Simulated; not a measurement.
# Cl8Au2Ag4, a composed functional: a self-consistent calculation at fixed positions

Program: an electronic-structure code (development build), plane waves with its own PAW datasets. The cell is a known structure type with other elements put in, then strained and with its atoms displaced. It was generated, and needn't be a real material.

## Input

Lengths are in Å, energies in eV and positions fractional. Keys for the starting density, mixing and convergence are left out.

```yaml
crystal:
  lattice:
    - [5.114874, 4.033651, 0.017671]
    - [5.152905, -4.081305, 0.009274]
    - [-0.021576, -0.008426, -8.494952]
  atoms:
    - { symbol: Cl, position: [0.764285, 0.760591, 0.025485] }
    - { symbol: Cl, position: [0.681167, 0.724539, 0.490486] }
    - { symbol: Cl, position: [0.217629, 0.241681, 0.023786] }
    - { symbol: Cl, position: [0.268879, 0.267377, 0.493158] }
    - { symbol: Au, position: [0.028739, 0.018597, 0.997547] }
    - { symbol: Au, position: [0.48773, 0.511207, 0.495035] }
    - { symbol: Ag, position: [0.976187, 0.499949, 0.708393] }
    - { symbol: Ag, position: [0.498179, 0.972304, 0.254764] }
    - { symbol: Ag, position: [0.030583, 0.464316, 0.244051] }
    - { symbol: Ag, position: [0.455101, 0.052018, 0.745167] }
    - { symbol: Cl, position: [0.850787, 0.1977, 0.818658] }
    - { symbol: Cl, position: [0.727948, 0.306157, 0.282491] }
    - { symbol: Cl, position: [0.195928, 0.788637, 0.2191] }
    - { symbol: Cl, position: [0.312581, 0.670171, 0.677331] }
kpoints:
  mp_grid: { grid: [3, 3, 2], shift: [0.5, 0.0, 0.0] }
magnetization:
  spin_polarized: false
scf:
  occupations: { method: fermi_dirac, width: 0.018 }
  lower_state_search: "off"
hamiltonian:
  pseudopotentials: { kind: paw }
  xc: { exchange: r2scan, correlation: pbe }
basis:
  ecutwfc: 500
```

## Result

- Free energy: -65409.5262 eV per cell, -4672.1090 eV per atom (its zero depends on the PAW datasets)
- Energy extrapolated to zero smearing: -65409.5142 eV per cell
- Valence electrons: 170
- k-points at the start of the run: 10
- Spin: not polarised

Electrons near each atom are the smooth valence density's integral over a sphere (radii in Å: Cl 1.28, Au 1.40, Ag 1.40). The spheres may overlap, only waves up to 11 Å⁻¹ are summed, and the values aren't ionic charges.

| Atom | Electrons |
|---|---|
| Cl 1 | 6.19 |
| Cl 2 | 6.51 |
| Cl 3 | 6.48 |
| Cl 4 | 6.29 |
| Au 5 | 18.20 |
| Au 6 | 18.36 |
| Ag 7 | 17.85 |
| Ag 8 | 17.86 |
| Ag 9 | 17.96 |
| Ag 10 | 17.74 |
| Cl 11 | 6.51 |
| Cl 12 | 6.25 |
| Cl 13 | 6.28 |
| Cl 14 | 6.55 |

Long-wave Fourier components of the smooth valence density, as its integral over the cell times exp(-iG·r), in electrons:

| h k l | d, Å | Re | Im |
|---|---|---|---|
| 0 0 1 | 8.495 | -5.21 | -4.66 |
| 0 1 0 | 6.396 | -3.29 | -7.32 |
| 1 0 0 | 6.338 | 0.96 | -10.7 |
| 1 1 0 | 5.134 | -32.6 | -13.9 |
| 0 1 -1 | 5.113 | 33.3 | -5.11 |
| 0 1 1 | 5.105 | 43.8 | -5.11 |
| 1 0 -1 | 5.091 | 35.9 | -0.48 |
| 1 0 1 | 5.068 | 35.6 | 1.33 |
| 1 1 -1 | 4.404 | 4.30 | -4.45 |
| 1 1 1 | 4.384 | 1.08 | -1.89 |
| 0 0 2 | 4.247 | -25.8 | -9.50 |
| 1 -1 0 | 4.057 | -22.2 | 3.52 |
| 1 -1 -1 | 3.664 | -3.20 | -5.05 |
| 1 -1 1 | 3.658 | 12.1 | 0.00 |

This state isn't known to be the ground state.
